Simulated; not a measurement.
# NdGe2Rh2, PBE: a self-consistent calculation at fixed positions

Program: an electronic-structure code (development build), plane waves with its own PAW datasets. The cell is a known structure type with other elements put in, at an estimated volume. It was generated, and needn't be a real material.

## Input

Lengths are in Å, energies in eV and positions fractional. Keys for the starting density, mixing and convergence are left out.

```yaml
crystal:
  lattice:
    - [0.0, 4.10812766, 0.0]
    - [4.10812766, 0.0, 0.0]
    - [2.05406383, 2.05406383, -5.1098776]
  atoms:
    - { symbol: Nd, position: [0.0, 0.0, 0.0] }
    - { symbol: Ge, position: [0.378, 0.378, 0.244] }
    - { symbol: Ge, position: [0.622, 0.622, 0.756] }
    - { symbol: Rh, position: [0.75, 0.25, 0.5] }
    - { symbol: Rh, position: [0.25, 0.75, 0.5] }
kpoints:
  mp_grid: { grid: [5, 5, 4], shift: [0.0, 0.0, 0.0] }
magnetization:
  spin_polarized: true
scf:
  occupations: { method: fermi_dirac }
hamiltonian:
  pseudopotentials: { kind: paw }
  xc: pbe
basis:
  ecutwfc: 420
```

## Result

- Free energy: -28730.9324 eV per cell, -5746.1865 eV per atom (its zero depends on the PAW datasets)
- Energy extrapolated to zero smearing: -28730.8563 eV per cell
- Valence electrons: 76
- k-points at the start of the run: 33
- Spin: collinear
- Total spin moment of the cell: about 3.5 μB

Electrons near each atom are the smooth valence density's integral over a sphere (radii in Å: Nd 1.40, Ge 1.40, Rh 1.40). The spheres may overlap, only waves up to 11 Å⁻¹ are summed, and the values aren't ionic charges. The spin moments are the program's own, from other spheres that don't overlap.

| Atom | Electrons | Spin moment, μB |
|---|---|---|
| Nd 1 | 11.63 | 3.26 |
| Ge 2 | 13.49 | 0.00 |
| Ge 3 | 13.49 | 0.00 |
| Rh 4 | 16.50 | 0.01 |
| Rh 5 | 16.50 | 0.01 |

Long-wave Fourier components of the smooth valence density, as its integral over the cell times exp(-iG·r), in electrons:

| h k l | d, Å | Re | Im |
|---|---|---|---|
| 0 0 1 | 5.110 | -17.4 | 0.00 |
| 0 1 0 | 3.812 | -7.22 | 0.00 |
| 0 1 1 | 3.812 | -7.22 | 0.00 |
| 1 0 0 | 3.812 | -7.22 | 0.00 |
| 1 0 1 | 3.812 | -7.22 | 0.00 |
| 1 1 1 | 2.905 | 4.39 | 0.00 |
| 1 -1 0 | 2.905 | 4.38 | 0.00 |
| 0 1 2 | 2.622 | 17.3 | 0.00 |
| 0 1 -1 | 2.622 | 17.3 | 0.00 |
| 1 0 2 | 2.622 | 17.3 | 0.00 |
| 1 0 -1 | 2.622 | 17.3 | 0.00 |
| 0 0 2 | 2.555 | 5.93 | 0.00 |
| 1 1 0 | 2.525 | 23.9 | 0.00 |
| 1 1 2 | 2.525 | 23.9 | 0.00 |

This state isn't known to be the ground state. An open f shell has many self-consistent states, and a run often ends in a higher one.
